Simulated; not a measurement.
# Ga2Pr, a composed functional: a self-consistent calculation at fixed positions

Program: an electronic-structure code (development build), plane waves with its own PAW datasets. The cell matches entry 1523114 of the Crystallography Open Database, at 1.039 times its volume per atom.

## Input

Lengths are in Å, energies in eV and positions fractional. Keys for the starting density, mixing and convergence are left out.

```yaml
crystal:
  lattice:
    - [4.33544859, 0.0, 0.0]
    - [-2.1677243, 3.75460991, 0.0]
    - [0.0, 0.0, 4.34152633]
  atoms:
    - { symbol: Ga, position: [0.3333, 0.6667, 0.5] }
    - { symbol: Ga, position: [0.6666, 0.3333, 0.5] }
    - { symbol: Pr, position: [0.0, 0.0, 0.0] }
kpoints:
  mp_grid: { grid: [5, 5, 4], shift: [0.0, 0.0, 0.5] }
magnetization:
  spin_polarized: false
scf:
  occupations: { method: fermi_dirac, width: 0.105 }
  lower_state_search: "off"
hamiltonian:
  pseudopotentials: { kind: paw }
  xc: { exchange: b88, correlation: vwn5 }
basis:
  ecutwfc: 420
```

## Result

- Free energy: -14684.5438 eV per cell, -4894.8479 eV per atom (its zero depends on the PAW datasets)
- Energy extrapolated to zero smearing: -14684.2904 eV per cell
- Valence electrons: 39
- k-points at the start of the run: 18
- Spin: not polarised

Electrons near each atom are the smooth valence density's integral over a sphere (radii in Å: Ga 1.40, Pr 1.40). The spheres may overlap, only waves up to 11 Å⁻¹ are summed, and the values aren't ionic charges.

| Atom | Electrons |
|---|---|
| Ga 1 | 12.24 |
| Ga 2 | 12.24 |
| Pr 3 | 10.35 |

Long-wave Fourier components of the smooth valence density, as its integral over the cell times exp(-iG·r), in electrons:

| h k l | d, Å | Re | Im |
|---|---|---|---|
| 0 0 1 | 4.341 | -13.1 | 0.00 |
| 0 1 0 | 3.755 | -2.92 | 0.00 |
| 1 0 0 | 3.755 | -2.92 | 0.00 |
| 1 -1 0 | 3.755 | -2.92 | 0.00 |
| 0 1 1 | 2.840 | 14.0 | 0.00 |
| 0 1 -1 | 2.840 | 14.0 | 0.00 |
| 1 0 1 | 2.840 | 14.0 | 0.00 |
| 1 0 -1 | 2.840 | 14.0 | 0.00 |
| 1 -1 1 | 2.840 | 14.0 | 0.00 |
| 1 -1 -1 | 2.840 | 14.0 | 0.00 |
| 0 0 2 | 2.171 | 17.7 | 0.00 |
| 1 1 0 | 2.168 | 17.8 | 0.00 |
| 1 -2 0 | 2.168 | 17.8 | 0.00 |
| 2 -1 0 | 2.168 | 17.8 | 0.01 |

This state isn't known to be the ground state.
